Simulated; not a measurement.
# Hf2Zn4, HSE06: a self-consistent calculation at fixed positions

Program: an electronic-structure code (development build), plane waves with its own PAW datasets. The cell is strained, with displaced atoms. It was generated, and needn't be a real material.

## Input

Lengths are in Å, energies in eV and positions fractional. Keys for the starting density, mixing and convergence are left out.

```yaml
crystal:
  lattice:
    - [0.076663, 3.642143, 3.520727]
    - [3.651212, 0.033496, 3.563895]
    - [3.711108, 3.745207, -0.0264]
  atoms:
    - { symbol: Hf, position: [0.957421, 0.045908, 0.972668] }
    - { symbol: Hf, position: [0.297235, 0.24088, 0.252532] }
    - { symbol: Zn, position: [0.577526, 0.699775, 0.61951] }
    - { symbol: Zn, position: [0.138614, 0.578962, 0.662394] }
    - { symbol: Zn, position: [0.622413, 0.654609, 0.062993] }
    - { symbol: Zn, position: [0.571444, 0.140385, 0.63835] }
kpoints:
  mp_grid: { grid: [3, 3, 3], shift: [0, 0, 0] }
magnetization:
  spin_polarized: false
scf:
  occupations: { method: methfessel_paxton, width: 0.0486 }
hamiltonian:
  pseudopotentials: { kind: paw }
  xc: hse06
basis:
  ecutwfc: 420
```

## Result

The hybrid ran on the mesh above. Its free energy and density were then corrected to a 5×4×4 mesh, by adding the change that a PBE run showed between the two meshes.

- Free energy: -44718.1877 eV per cell, -7453.0313 eV per atom (its zero depends on the PAW datasets)
- Valence electrons: 100
- k-points at the start of the run: 14
- Spin: not polarised

Electrons near each atom are the smooth valence density's integral over a sphere (radii in Å: Hf 1.40, Zn 1.40). The spheres may overlap, only waves up to 11 Å⁻¹ are summed, and the values aren't ionic charges.

| Atom | Electrons |
|---|---|
| Hf 1 | 24.03 |
| Hf 2 | 24.02 |
| Zn 3 | 11.75 |
| Zn 4 | 11.70 |
| Zn 5 | 11.70 |
| Zn 6 | 11.81 |

Long-wave Fourier components of the smooth valence density, as its integral over the cell times exp(-iG·r), in electrons:

| h k l | d, Å | Re | Im |
|---|---|---|---|
| 0 0 1 | 4.255 | 10.5 | 1.69 |
| 1 1 1 | 4.215 | 15.4 | 6.11 |
| 0 1 0 | 4.166 | 10.0 | -12.0 |
| 1 0 0 | 4.100 | -4.44 | -6.08 |
| 1 0 1 | 3.675 | 3.80 | 14.0 |
| 0 1 1 | 3.641 | -3.77 | -2.52 |
| 1 1 0 | 3.555 | -6.69 | 3.93 |
| 1 1 2 | 2.636 | 31.2 | -4.42 |
| 0 1 -1 | 2.580 | 28.5 | -1.30 |
| 1 2 1 | 2.550 | 31.3 | 1.02 |
| 1 -1 0 | 2.539 | 26.2 | 9.19 |
| 1 0 -1 | 2.537 | 29.5 | 3.96 |
| 2 1 1 | 2.531 | 25.9 | 3.21 |
| 1 0 2 | 2.241 | 15.6 | 38.3 |

This state isn't known to be the ground state.
